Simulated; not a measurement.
# La3Mg3Tl3, r2SCAN: a self-consistent calculation at fixed positions

Program: an electronic-structure code (development build), plane waves with its own PAW datasets. The cell matches entry 7222792 of the Crystallography Open Database, at 1.021 times its volume per atom.

## Input

Lengths are in Å, energies in eV and positions fractional. Keys for the starting density, mixing and convergence are left out.

```yaml
crystal:
  lattice:
    - [7.86666, 0.0, 0.0]
    - [-3.93333, 6.812731, 0.0]
    - [0.0, 0.0, 4.811218]
  atoms:
    - { symbol: La, position: [0.42374, 0.0, 0.0] }
    - { symbol: La, position: [0.57626, 0.57626, 0.0] }
    - { symbol: La, position: [0.0, 0.42374, 0.0] }
    - { symbol: Mg, position: [0.7552, 0.0, 0.5] }
    - { symbol: Mg, position: [0.2448, 0.2448, 0.5] }
    - { symbol: Mg, position: [0.0, 0.7552, 0.5] }
    - { symbol: Tl, position: [0.0, 0.0, 0.0] }
    - { symbol: Tl, position: [0.6667, 0.3333, 0.5] }
    - { symbol: Tl, position: [0.3333, 0.6667, 0.5] }
kpoints:
  mp_grid: { grid: [3, 3, 4], shift: [0.0, 0.0, 0.0] }
magnetization:
  spin_polarized: false
scf:
  occupations: { method: fermi_dirac, width: 0.0378 }
  lower_state_search: "off"
hamiltonian:
  pseudopotentials: { kind: paw }
  xc: r2scan
basis:
  ecutwfc: 500
```

## Result

- Free energy: -58953.2953 eV per cell, -6550.3661 eV per atom (its zero depends on the PAW datasets)
- Energy extrapolated to zero smearing: -58953.2887 eV per cell
- Valence electrons: 102
- k-points at the start of the run: 12
- Spin: not polarised

Electrons near each atom are the smooth valence density's integral over a sphere (radii in Å: La 1.40, Mg 1.40, Tl 1.40). The spheres may overlap, only waves up to 11 Å⁻¹ are summed, and the values aren't ionic charges.

| Atom | Electrons |
|---|---|
| La 1 | 8.14 |
| La 2 | 8.14 |
| La 3 | 8.14 |
| Mg 4 | 8.85 |
| Mg 5 | 8.85 |
| Mg 6 | 8.85 |
| Tl 7 | 11.45 |
| Tl 8 | 11.50 |
| Tl 9 | 11.50 |

Long-wave Fourier components of the smooth valence density, as its integral over the cell times exp(-iG·r), in electrons:

| h k l | d, Å | Re | Im |
|---|---|---|---|
| 0 1 0 | 6.813 | 2.89 | 0.00 |
| 1 0 0 | 6.813 | 2.89 | 0.00 |
| 1 -1 0 | 6.813 | 2.88 | 0.00 |
| 0 0 1 | 4.811 | -14.3 | 0.00 |
| 1 1 0 | 3.933 | 12.5 | 5.24 |
| 1 -2 0 | 3.933 | 12.5 | 5.24 |
| 2 -1 0 | 3.933 | 12.5 | -5.24 |
| 0 1 1 | 3.930 | 4.89 | 0.00 |
| 0 1 -1 | 3.930 | 4.89 | 0.00 |
| 1 0 1 | 3.930 | 4.89 | 0.00 |
| 1 0 -1 | 3.930 | 4.89 | 0.00 |
| 1 -1 1 | 3.930 | 4.90 | 0.00 |
| 1 -1 -1 | 3.930 | 4.90 | 0.00 |
| 0 2 0 | 3.406 | 2.73 | 0.00 |

This state isn't known to be the ground state.
